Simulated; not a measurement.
# Bi6Zr8, r2SCAN: a self-consistent calculation at fixed positions

Program: an electronic-structure code (development build), plane waves with its own PAW datasets. The cell is a slab in vacuum. It was generated, and needn't be a real material.

## Input

Lengths are in Å, energies in eV and positions fractional. Keys for the starting density, mixing and convergence are left out.

```yaml
crystal:
  lattice:
    - [8.138443, 0.0, 0.0]
    - [2.951799, -7.401743, 0.0]
    - [0.0, 0.0, 22.80840856]
  atoms:
    - { symbol: Bi, position: [0.535304, 0.049834, 0.52242077] }
    - { symbol: Bi, position: [0.415789, 0.411783, 0.37952233] }
    - { symbol: Bi, position: [0.91118, 0.419923, 0.4527472] }
    - { symbol: Bi, position: [0.543679, 0.546033, 0.59293071] }
    - { symbol: Bi, position: [0.086577, 0.372963, 0.62733042] }
    - { symbol: Bi, position: [0.088322, 0.855255, 0.48788952] }
    - { symbol: Zr, position: [0.247888, 0.104814, 0.41372507] }
    - { symbol: Zr, position: [0.282119, 0.925726, 0.60208681] }
    - { symbol: Zr, position: [0.852846, 0.715172, 0.55575125] }
    - { symbol: Zr, position: [0.031945, 0.657875, 0.37266958] }
    - { symbol: Zr, position: [0.514309, 0.676192, 0.4630128] }
    - { symbol: Zr, position: [0.742152, 0.093902, 0.4116357] }
    - { symbol: Zr, position: [0.271573, 0.440497, 0.51725461] }
    - { symbol: Zr, position: [0.838151, 0.209333, 0.56088594] }
kpoints:
  mp_grid: { grid: [3, 3, 1], shift: [0.0, 0.5, 0.0] }
magnetization:
  spin_polarized: false
scf:
  occupations: { method: gaussian, width: 0.0118 }
  lower_state_search: "off"
hamiltonian:
  pseudopotentials: { kind: paw }
  xc: r2scan
efield:
  axis: 3
  dipole_correction: true
basis:
  ecutwfc: 500
```

## Result

- Free energy: -108019.6657 eV per cell, -7715.6904 eV per atom (its zero depends on the PAW datasets)
- Energy extrapolated to zero smearing: -108019.6653 eV per cell
- Valence electrons: 186
- k-points at the start of the run: 5
- Spin: not polarised

Electrons near each atom are the smooth valence density's integral over a sphere (radii in Å: Bi 1.40, Zr 1.40). The spheres may overlap, only waves up to 11 Å⁻¹ are summed, and the values aren't ionic charges.

| Atom | Electrons |
|---|---|
| Bi 1 | 12.97 |
| Bi 2 | 12.96 |
| Bi 3 | 12.97 |
| Bi 4 | 12.99 |
| Bi 5 | 12.88 |
| Bi 6 | 12.98 |
| Zr 7 | 9.72 |
| Zr 8 | 9.72 |
| Zr 9 | 9.79 |
| Zr 10 | 9.74 |
| Zr 11 | 9.77 |
| Zr 12 | 9.71 |
| Zr 13 | 9.81 |
| Zr 14 | 9.75 |

Long-wave Fourier components of the smooth valence density, as its integral over the cell times exp(-iG·r), in electrons:

| h k l | d, Å | Re | Im |
|---|---|---|---|
| 0 0 1 | 22.808 | -160 | -1.44 |
| 0 0 2 | 11.404 | 96.8 | 1.13 |
| 0 0 3 | 7.603 | -27.6 | 1.08 |
| 1 0 0 | 7.559 | 4.31 | -11.5 |
| 0 1 0 | 7.402 | -17.8 | -6.09 |
| 1 0 1 | 7.176 | -3.30 | 8.35 |
| 1 0 -1 | 7.176 | -1.99 | 5.66 |
| 0 1 1 | 7.040 | 11.2 | 2.76 |
| 0 1 -1 | 7.040 | 12.3 | 3.96 |
| 1 1 0 | 6.665 | -0.97 | 3.02 |
| 1 1 1 | 6.397 | 19.1 | -5.41 |
| 1 1 -1 | 6.397 | -19.3 | 2.43 |
| 1 0 2 | 6.301 | 1.25 | 3.13 |
| 1 0 -2 | 6.301 | -2.74 | 3.03 |

This state isn't known to be the ground state.
